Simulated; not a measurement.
# O6Cu3LuBa2, r2SCAN: a self-consistent calculation at fixed positions

Program: an electronic-structure code (development build), plane waves with its own PAW datasets. The cell is strained, with displaced atoms. It was generated, and needn't be a real material.

## Input

Lengths are in Å, energies in eV and positions fractional. Keys for the starting density, mixing and convergence are left out.

```yaml
crystal:
  lattice:
    - [3.833178, 0.002133, -0.005851]
    - [0.002133, 3.837917, -0.001272]
    - [-0.018043, -0.003921, 11.817482]
  atoms:
    - { symbol: O, position: [0.972957, 0.013709, 0.154322] }
    - { symbol: O, position: [0.042323, 0.076938, 0.843634] }
    - { symbol: Cu, position: [0.017088, 0.975349, 0.37262] }
    - { symbol: Cu, position: [0.953841, 0.009399, 0.636231] }
    - { symbol: Lu, position: [0.515867, 0.475714, 0.478988] }
    - { symbol: Ba, position: [0.555084, 0.519174, 0.190208] }
    - { symbol: Ba, position: [0.455903, 0.538224, 0.808696] }
    - { symbol: Cu, position: [0.955383, 0.057008, 0.996736] }
    - { symbol: O, position: [0.953129, 0.480124, 0.379813] }
    - { symbol: O, position: [0.530089, 0.984922, 0.38392] }
    - { symbol: O, position: [0.009802, 0.447251, 0.614644] }
    - { symbol: O, position: [0.480552, 0.090715, 0.622037] }
kpoints:
  mp_grid: { grid: [5, 5, 2], shift: [0.0, 0.0, 0.5] }
magnetization:
  spin_polarized: false
scf:
  occupations: { method: fermi_dirac, width: 0.0843 }
  lower_state_search: "off"
hamiltonian:
  pseudopotentials: { kind: paw }
  xc: r2scan
basis:
  ecutwfc: 500
```

## Result

- Free energy: -49985.1072 eV per cell, -4165.4256 eV per atom (its zero depends on the PAW datasets)
- Energy extrapolated to zero smearing: -49985.0824 eV per cell
- Valence electrons: 138
- k-points at the start of the run: 25
- Spin: not polarised

Electrons near each atom are the smooth valence density's integral over a sphere (radii in Å: O 0.95, Cu 1.40, Lu 1.40, Ba 1.40). The spheres may overlap, only waves up to 11 Å⁻¹ are summed, and the values aren't ionic charges.

| Atom | Electrons |
|---|---|
| O 1 | 5.67 |
| O 2 | 5.68 |
| Cu 3 | 19.34 |
| Cu 4 | 19.50 |
| Lu 5 | 23.16 |
| Ba 6 | 7.42 |
| Ba 7 | 7.39 |
| Cu 8 | 18.97 |
| O 9 | 5.80 |
| O 10 | 5.80 |
| O 11 | 5.74 |
| O 12 | 5.70 |

Long-wave Fourier components of the smooth valence density, as its integral over the cell times exp(-iG·r), in electrons:

| h k l | d, Å | Re | Im |
|---|---|---|---|
| 0 0 1 | 11.817 | -34.6 | -2.01 |
| 0 0 2 | 5.909 | 22.8 | 6.53 |
| 0 0 3 | 3.939 | 16.2 | -9.03 |
| 0 1 0 | 3.838 | 26.7 | -12.7 |
| 1 0 0 | 3.833 | 27.5 | 10.6 |
| 0 1 -1 | 3.651 | 8.76 | -4.36 |
| 0 1 1 | 3.650 | 20.9 | 1.55 |
| 1 0 -1 | 3.649 | 13.2 | -3.10 |
| 1 0 1 | 3.643 | 17.9 | 2.07 |
| 1 0 -2 | 3.220 | -8.60 | 9.04 |
| 0 1 -2 | 3.220 | 1.37 | -4.15 |
| 0 1 2 | 3.218 | -8.26 | -12.1 |
| 1 0 2 | 3.211 | 2.55 | 1.86 |
| 0 0 4 | 2.954 | -22.6 | 12.8 |

This state isn't known to be the ground state.
